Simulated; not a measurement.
# IrCe2In8, PBE: a self-consistent calculation at fixed positions

Program: an electronic-structure code (development build), plane waves with its own PAW datasets. The cell matches entry 4000238 of the Crystallography Open Database, at 1.046 times its volume per atom.

## Input

Lengths are in Å, energies in eV and positions fractional. Keys for the starting density, mixing and convergence are left out.

```yaml
crystal:
  lattice:
    - [4.741882, 0.0, 0.0]
    - [0.0, 4.741882, 0.0]
    - [0.0, 0.0, 12.380058]
  atoms:
    - { symbol: Ir, position: [0.0, 0.0, 0.5] }
    - { symbol: Ce, position: [0.0, 0.0, 0.80602] }
    - { symbol: Ce, position: [0.0, 0.0, 0.19398] }
    - { symbol: In, position: [0.5, 0.0, 0.0] }
    - { symbol: In, position: [0.0, 0.5, 0.0] }
    - { symbol: In, position: [0.0, 0.5, 0.61993] }
    - { symbol: In, position: [0.5, 0.0, 0.61993] }
    - { symbol: In, position: [0.0, 0.5, 0.38007] }
    - { symbol: In, position: [0.5, 0.0, 0.38007] }
    - { symbol: In, position: [0.5, 0.5, 0.80562] }
    - { symbol: In, position: [0.5, 0.5, 0.19438] }
kpoints:
  mp_grid: { grid: [4, 4, 2], shift: [0.0, 0.0, 0.5] }
magnetization:
  spin_polarized: false
scf:
  occupations: { method: fermi_dirac }
  lower_state_search: "off"
hamiltonian:
  pseudopotentials: { kind: paw }
  xc: pbe
basis:
  ecutwfc: 420
```

## Result

- Free energy: -69873.7686 eV per cell, -6352.1608 eV per atom (its zero depends on the PAW datasets)
- Energy extrapolated to zero smearing: -69873.5148 eV per cell
- Valence electrons: 145
- k-points at the start of the run: 6
- Spin: not polarised

Electrons near each atom are the smooth valence density's integral over a sphere (radii in Å: Ir 1.40, Ce 1.40, In 1.40). The spheres may overlap, only waves up to 11 Å⁻¹ are summed, and the values aren't ionic charges.

| Atom | Electrons |
|---|---|
| Ir 1 | 15.93 |
| Ce 2 | 9.34 |
| Ce 3 | 9.34 |
| In 4 | 11.44 |
| In 5 | 11.44 |
| In 6 | 11.51 |
| In 7 | 11.51 |
| In 8 | 11.51 |
| In 9 | 11.51 |
| In 10 | 11.46 |
| In 11 | 11.46 |

Long-wave Fourier components of the smooth valence density, as its integral over the cell times exp(-iG·r), in electrons:

| h k l | d, Å | Re | Im |
|---|---|---|---|
| 0 0 1 | 12.380 | -11.6 | 0.00 |
| 0 0 2 | 6.190 | 8.76 | 0.00 |
| 0 1 0 | 4.742 | 9.15 | 0.00 |
| 1 0 0 | 4.742 | 9.15 | 0.00 |
| 0 1 1 | 4.428 | -14.9 | 0.00 |
| 0 1 -1 | 4.428 | -14.9 | 0.00 |
| 1 0 1 | 4.428 | -14.9 | 0.00 |
| 1 0 -1 | 4.428 | -14.9 | 0.00 |
| 0 0 3 | 4.127 | 1.76 | 0.00 |
| 0 1 2 | 3.764 | 16.3 | 0.00 |
| 0 1 -2 | 3.764 | 16.3 | 0.00 |
| 1 0 2 | 3.764 | 16.3 | 0.00 |
| 1 0 -2 | 3.764 | 16.3 | 0.00 |
| 1 1 0 | 3.353 | -11.4 | 0.00 |

This state isn't known to be the ground state.
